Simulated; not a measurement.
# Ge4Ce4Cu4, PBE: a self-consistent calculation at fixed positions

Program: an electronic-structure code (development build), plane waves with its own PAW datasets. The cell matches entry 7221499 of the Crystallography Open Database, at 0.994 times its volume per atom.

## Input

Lengths are in Å, energies in eV and positions fractional. Keys for the starting density, mixing and convergence are left out.

```yaml
crystal:
  lattice:
    - [2.14110948, 3.70850879, 0.0]
    - [6.42332843, -3.70850879, 0.0]
    - [0.0, 0.0, 7.87297196]
  atoms:
    - { symbol: Ge, position: [0.0, 0.3333, 0.25] }
    - { symbol: Ge, position: [0.5, 0.8333, 0.25] }
    - { symbol: Ge, position: [0.49995, 0.16665, 0.75] }
    - { symbol: Ge, position: [0.99995, 0.66665, 0.75] }
    - { symbol: Ce, position: [0.0, 0.0, 0.0], spin: 1.0 }
    - { symbol: Ce, position: [0.5, 0.5, 0.0], spin: 1.0 }
    - { symbol: Ce, position: [0.0, 0.0, 0.5], spin: 1.0 }
    - { symbol: Ce, position: [0.5, 0.5, 0.5], spin: 1.0 }
    - { symbol: Cu, position: [0.0, 0.3333, 0.75], spin: 1.0 }
    - { symbol: Cu, position: [0.5, 0.8333, 0.75], spin: 1.0 }
    - { symbol: Cu, position: [0.49995, 0.16665, 0.25], spin: 1.0 }
    - { symbol: Cu, position: [0.99995, 0.66665, 0.25], spin: 1.0 }
kpoints:
  mp_grid: { grid: [4, 3, 3], shift: [0.0, 0.0, 0.5] }
magnetization:
  spin_polarized: true
scf:
  occupations: { method: cold, width: 0.1585 }
hamiltonian:
  pseudopotentials: { kind: paw }
  xc: pbe
basis:
  ecutwfc: 420
```

## Result

- Free energy: -69989.9870 eV per cell, -5832.4989 eV per atom (its zero depends on the PAW datasets)
- Energy extrapolated to zero smearing: -69989.9601 eV per cell
- Valence electrons: 180
- k-points at the start of the run: 14
- Spin: collinear
- Total spin moment of the cell: about 4.0 μB

Electrons near each atom are the smooth valence density's integral over a sphere (radii in Å: Ge 1.40, Ce 1.40, Cu 1.40). The spheres may overlap, only waves up to 11 Å⁻¹ are summed, and the values aren't ionic charges. The spin moments are the program's own, from other spheres that don't overlap.

| Atom | Electrons | Spin moment, μB |
|---|---|---|
| Ge 1 | 13.10 | -0.02 |
| Ge 2 | 13.10 | -0.02 |
| Ge 3 | 13.10 | -0.02 |
| Ge 4 | 13.10 | -0.02 |
| Ce 5 | 9.37 | 0.77 |
| Ce 6 | 9.37 | 0.77 |
| Ce 7 | 9.37 | 0.77 |
| Ce 8 | 9.37 | 0.77 |
| Cu 9 | 18.62 | 0.02 |
| Cu 10 | 18.62 | 0.02 |
| Cu 11 | 18.62 | 0.02 |
| Cu 12 | 18.62 | 0.02 |

Long-wave Fourier components of the smooth valence density, as its integral over the cell times exp(-iG·r), in electrons:

| h k l | d, Å | Re | Im |
|---|---|---|---|
| 0 0 2 | 3.937 | -82.3 | 0.00 |
| 1 1 0 | 3.708 | -28.7 | -0.02 |
| 0 2 0 | 3.708 | -28.7 | -0.02 |
| 1 -1 0 | 3.708 | -28.7 | 0.00 |
| 1 1 1 | 3.355 | 17.1 | 0.01 |
| 1 1 -1 | 3.355 | -17.1 | -0.01 |
| 0 2 1 | 3.355 | -17.1 | -0.01 |
| 0 2 -1 | 3.355 | 17.1 | 0.01 |
| 1 -1 1 | 3.355 | -17.1 | 0.00 |
| 1 -1 -1 | 3.355 | 17.1 | 0.00 |
| 1 1 2 | 2.699 | 60.6 | 0.01 |
| 1 1 -2 | 2.699 | 60.6 | 0.01 |
| 0 2 2 | 2.699 | 60.6 | 0.01 |
| 0 2 -2 | 2.699 | 60.6 | 0.01 |

This state isn't known to be the ground state. An open f shell has many self-consistent states, and a run often ends in a higher one.
